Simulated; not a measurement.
# CdFe3O6Zn, PBE: a self-consistent calculation at fixed positions

Program: an electronic-structure code (development build), plane waves with its own PAW datasets. The cell is disordered. It was generated, and needn't be a real material.

## Input

Lengths are in Å, energies in eV and positions fractional. Keys for the starting density, mixing and convergence are left out.

```yaml
crystal:
  lattice:
    - [4.369008, 0.556436, -0.648716]
    - [0.10634, 5.410736, 0.499231]
    - [0.215889, -1.259466, 5.836495]
  atoms:
    - { symbol: Cd, position: [0.34661, 0.541945, 0.586943] }
    - { symbol: Fe, position: [0.790088, 0.67793, 0.059289] }
    - { symbol: Fe, position: [0.550426, 0.069878, 0.347899] }
    - { symbol: Fe, position: [0.68456, 0.190829, 0.935495] }
    - { symbol: O, position: [0.370297, 0.547423, 0.186741] }
    - { symbol: O, position: [0.867803, 0.762125, 0.687271] }
    - { symbol: O, position: [0.987434, 0.350523, 0.270192] }
    - { symbol: O, position: [0.27952, 0.124801, 0.657555] }
    - { symbol: O, position: [0.909921, 0.303494, 0.560407] }
    - { symbol: O, position: [0.123729, 0.861191, 0.343668] }
    - { symbol: Zn, position: [0.231375, 0.913262, 0.948116] }
kpoints:
  mp_grid: { grid: [4, 4, 3], shift: [0.0, 0.5, 0.0] }
magnetization:
  spin_polarized: false
scf:
  occupations: { method: fermi_dirac }
  lower_state_search: "off"
hamiltonian:
  pseudopotentials: { kind: paw }
  xc: pbe
basis:
  ecutwfc: 420
```

## Result

- Free energy: -28397.5745 eV per cell, -2581.5977 eV per atom (its zero depends on the PAW datasets)
- Energy extrapolated to zero smearing: -28397.2322 eV per cell
- Valence electrons: 116
- k-points at the start of the run: 24
- Spin: not polarised

Electrons near each atom are the smooth valence density's integral over a sphere (radii in Å: Cd 1.40, Fe 1.40, O 0.95, Zn 1.40). The spheres may overlap, only waves up to 11 Å⁻¹ are summed, and the values aren't ionic charges.

| Atom | Electrons |
|---|---|
| Cd 1 | 18.55 |
| Fe 2 | 15.13 |
| Fe 3 | 14.97 |
| Fe 4 | 15.07 |
| O 5 | 5.33 |
| O 6 | 5.37 |
| O 7 | 5.32 |
| O 8 | 5.39 |
| O 9 | 5.32 |
| O 10 | 5.34 |
| Zn 11 | 11.16 |

Long-wave Fourier components of the smooth valence density, as its integral over the cell times exp(-iG·r), in electrons:

| h k l | d, Å | Re | Im |
|---|---|---|---|
| 0 0 1 | 5.889 | 1.43 | -2.12 |
| 0 1 0 | 5.359 | 1.56 | 1.40 |
| 1 0 0 | 4.382 | -10.6 | 0.76 |
| 0 1 -1 | 4.186 | 7.94 | 11.1 |
| 0 1 1 | 3.773 | 10.2 | 3.79 |
| 1 0 -1 | 3.736 | -1.38 | 19.2 |
| 1 1 0 | 3.604 | 4.86 | 12.1 |
| 1 1 -1 | 3.334 | 0.04 | -19.5 |
| 1 0 1 | 3.330 | 10.8 | 21.5 |
| 1 -1 0 | 3.214 | -11.9 | -5.05 |
| 0 0 2 | 2.945 | 14.4 | -3.79 |
| 1 1 1 | 2.867 | -1.21 | 2.81 |
| 1 -1 -1 | 2.852 | -1.32 | -27.5 |
| 1 -1 1 | 2.792 | -1.18 | -11.7 |

This state isn't known to be the ground state.
